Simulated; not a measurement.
# Zr2SeN2, PBE: a self-consistent calculation at fixed positions

Program: an electronic-structure code (development build), plane waves with its own PAW datasets. The cell is a known structure type with other elements put in, then strained and with its atoms displaced. It was generated, and needn't be a real material.

## Input

Lengths are in Å, energies in eV and positions fractional. Keys for the starting density, mixing and convergence are left out.

```yaml
crystal:
  lattice:
    - [1.822613, 3.232742, -0.021167]
    - [-1.849652, 3.248352, -0.041287]
    - [0.035788, -0.064134, 6.645954]
  atoms:
    - { symbol: Zr, position: [0.704639, 0.657381, 0.276722] }
    - { symbol: Zr, position: [0.329078, 0.355947, 0.712551] }
    - { symbol: Se, position: [0.06311, 0.953119, 0.989113] }
    - { symbol: "N", position: [0.65452, 0.666359, 0.639203] }
    - { symbol: "N", position: [0.322749, 0.351556, 0.378963] }
kpoints:
  mp_grid: { grid: [6, 6, 3], shift: [0.5, 0.5, 0.0] }
magnetization:
  spin_polarized: false
scf:
  occupations: { method: fermi_dirac }
  lower_state_search: "off"
hamiltonian:
  pseudopotentials: { kind: paw }
  xc: pbe
basis:
  ecutwfc: 420
```

## Result

- Free energy: -14611.8781 eV per cell, -2922.3756 eV per atom (its zero depends on the PAW datasets)
- Energy extrapolated to zero smearing: -14611.8779 eV per cell
- Valence electrons: 50
- k-points at the start of the run: 54
- Spin: not polarised

Electrons near each atom are the smooth valence density's integral over a sphere (radii in Å: Zr 1.40, Se 1.40, N 1.02). The spheres may overlap, only waves up to 11 Å⁻¹ are summed, and the values aren't ionic charges.

| Atom | Electrons |
|---|---|
| Zr 1 | 10.01 |
| Zr 2 | 10.19 |
| Se 3 | 15.29 |
| N 4 | 4.89 |
| N 5 | 4.90 |

Long-wave Fourier components of the smooth valence density, as the integral over the cell of the density times exp(-iG·r), in electrons:

| h k l | d, Å | Re | Im |
|---|---|---|---|
| 0 0 1 | 6.645 | 4.14 | 1.26 |
| 0 0 2 | 3.322 | -0.96 | 0.81 |
| 1 1 0 | 3.240 | 1.41 | -0.22 |
| 0 1 0 | 3.206 | -0.56 | 3.86 |
| 1 0 0 | 3.183 | 2.00 | -4.19 |
| 1 1 -1 | 2.934 | 18.8 | -3.92 |
| 0 1 -1 | 2.909 | 9.58 | 3.04 |
| 1 1 1 | 2.890 | 9.12 | 0.31 |
| 1 0 -1 | 2.871 | 6.92 | -2.62 |
| 1 0 1 | 2.871 | 19.0 | -4.25 |
| 0 1 1 | 2.866 | 18.5 | 3.85 |
| 1 1 -2 | 2.342 | 15.0 | -1.76 |
| 0 1 -2 | 2.329 | 11.8 | 0.42 |
| 1 0 -2 | 2.299 | 9.19 | -6.37 |

This state isn't known to be the ground state.
